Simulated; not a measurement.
# RhNaP2, r2SCAN: a self-consistent calculation at fixed positions

Program: an electronic-structure code (development build), plane waves with its own PAW datasets. The cell is a known structure type with other elements put in, then strained and with its atoms displaced. It was generated, and needn't be a real material.

## Input

Lengths are in Å, energies in eV and positions fractional. Keys for the starting density, mixing and convergence are left out.

```yaml
crystal:
  lattice:
    - [1.649066, 2.815773, 0.065933]
    - [-1.710043, 2.850978, 0.052315]
    - [0.045128, -1.764567, 5.888948]
  atoms:
    - { symbol: Rh, position: [0.504597, 0.495282, 0.506846] }
    - { symbol: Na, position: [0.027931, 0.968368, 0.000646] }
    - { symbol: P, position: [0.2353, 0.230024, 0.71953] }
    - { symbol: P, position: [0.806313, 0.77451, 0.312994] }
kpoints:
  mp_grid: { grid: [6, 6, 3], shift: [0.0, 0.5, 0.0] }
magnetization:
  spin_polarized: false
scf:
  occupations: { method: fermi_dirac }
  lower_state_search: "off"
hamiltonian:
  pseudopotentials: { kind: paw }
  xc: r2scan
basis:
  ecutwfc: 500
```

## Result

- Free energy: -9422.1165 eV per cell, -2355.5291 eV per atom (its zero depends on the PAW datasets)
- Energy extrapolated to zero smearing: -9422.0884 eV per cell
- Valence electrons: 36
- k-points at the start of the run: 54
- Spin: not polarised

Electrons near each atom are the smooth valence density's integral over a sphere (radii in Å: Rh 1.40, Na 1.40, P 1.39). The spheres may overlap, only waves up to 11 Å⁻¹ are summed, and the values aren't ionic charges.

| Atom | Electrons |
|---|---|
| Rh 1 | 17.23 |
| Na 2 | 8.72 |
| P 3 | 5.02 |
| P 4 | 5.19 |

Long-wave Fourier components of the smooth valence density, as its integral over the cell times exp(-iG·r), in electrons:

| h k l | d, Å | Re | Im |
|---|---|---|---|
| 0 0 1 | 5.924 | -8.98 | 0.83 |
| 0 0 2 | 2.962 | 14.4 | -0.36 |
| 0 1 0 | 2.884 | -3.54 | 0.97 |
| 1 0 0 | 2.838 | -3.18 | -0.95 |
| 1 1 -1 | 2.778 | -3.88 | -0.26 |
| 0 1 -1 | 2.760 | 13.3 | 1.75 |
| 1 1 0 | 2.731 | 13.5 | 0.58 |
| 1 0 -1 | 2.701 | 13.2 | -0.86 |
| 0 1 1 | 2.454 | 16.6 | 0.83 |
| 1 0 1 | 2.438 | 16.3 | -2.09 |
| 1 1 -2 | 2.343 | 15.8 | 1.02 |
| 1 1 1 | 2.261 | -1.36 | 0.22 |
| 0 1 -2 | 2.239 | -1.65 | 0.38 |
| 1 0 -2 | 2.198 | -1.66 | -1.36 |

This state isn't known to be the ground state.
